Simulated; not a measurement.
# SmBPd3, PBE: a self-consistent calculation at fixed positions

Program: an electronic-structure code (development build), plane waves with its own PAW datasets. The cell is strained, with displaced atoms. It was generated, and needn't be a real material.

## Input

Lengths are in Å, energies in eV and positions fractional. Keys for the starting density, mixing and convergence are left out.

```yaml
crystal:
  lattice:
    - [3.980572, -0.007599, -0.058913]
    - [-0.007599, 4.153759, -0.066197]
    - [-0.058913, -0.066197, 4.137121]
  atoms:
    - { symbol: Sm, position: [0.002884, 0.995304, 0.995147] }
    - { symbol: B, position: [0.494038, 0.492384, 0.4958] }
    - { symbol: Pd, position: [0.997825, 0.502368, 0.494628] }
    - { symbol: Pd, position: [0.500161, 0.995969, 0.507086] }
    - { symbol: Pd, position: [0.498508, 0.504309, 0.999313] }
kpoints:
  mp_grid: { grid: [5, 4, 4], shift: [0.5, 0.0, 0.0] }
magnetization:
  spin_polarized: true
scf:
  occupations: { method: fermi_dirac }
hamiltonian:
  pseudopotentials: { kind: paw }
  xc: pbe
basis:
  ecutwfc: 420
```

## Result

- Free energy: -29320.1216 eV per cell, -5864.0243 eV per atom (its zero depends on the PAW datasets)
- Energy extrapolated to zero smearing: -29319.9685 eV per cell
- Valence electrons: 73
- k-points at the start of the run: 42
- Spin: collinear
- Total spin moment of the cell: about 5.6 μB

Electrons near each atom are the smooth valence density's integral over a sphere (radii in Å: Sm 1.40, B 1.15, Pd 1.40). The spheres may overlap, only waves up to 11 Å⁻¹ are summed, and the values aren't ionic charges. The spin moments are the program's own, from other spheres that don't overlap.

| Atom | Electrons | Spin moment, μB |
|---|---|---|
| Sm 1 | 14.03 | 5.43 |
| B 2 | 3.63 | -0.01 |
| Pd 3 | 17.86 | 0.01 |
| Pd 4 | 17.76 | -0.01 |
| Pd 5 | 17.77 | -0.01 |

Long-wave Fourier components of the smooth valence density, as its integral over the cell times exp(-iG·r), in electrons:

| h k l | d, Å | Re | Im |
|---|---|---|---|
| 0 1 0 | 4.152 | -4.89 | 1.19 |
| 0 0 1 | 4.134 | -4.87 | 0.50 |
| 1 0 0 | 3.979 | -4.84 | -0.20 |
| 0 1 -1 | 2.978 | -1.54 | -0.99 |
| 1 0 -1 | 2.910 | -1.58 | 0.27 |
| 0 1 1 | 2.884 | -1.63 | 1.30 |
| 1 -1 0 | 2.879 | -1.59 | -0.03 |
| 1 1 0 | 2.867 | -1.59 | -0.24 |
| 1 0 1 | 2.826 | -1.61 | -0.99 |
| 1 1 -1 | 2.405 | 34.1 | -0.07 |
| 1 -1 1 | 2.364 | 33.4 | 0.17 |
| 1 -1 -1 | 2.361 | 33.4 | -0.07 |
| 1 1 1 | 2.310 | 32.5 | 0.16 |
| 0 2 0 | 2.076 | 29.4 | 0.12 |

This state isn't known to be the ground state. An open f shell has many self-consistent states, and a run often ends in a higher one.
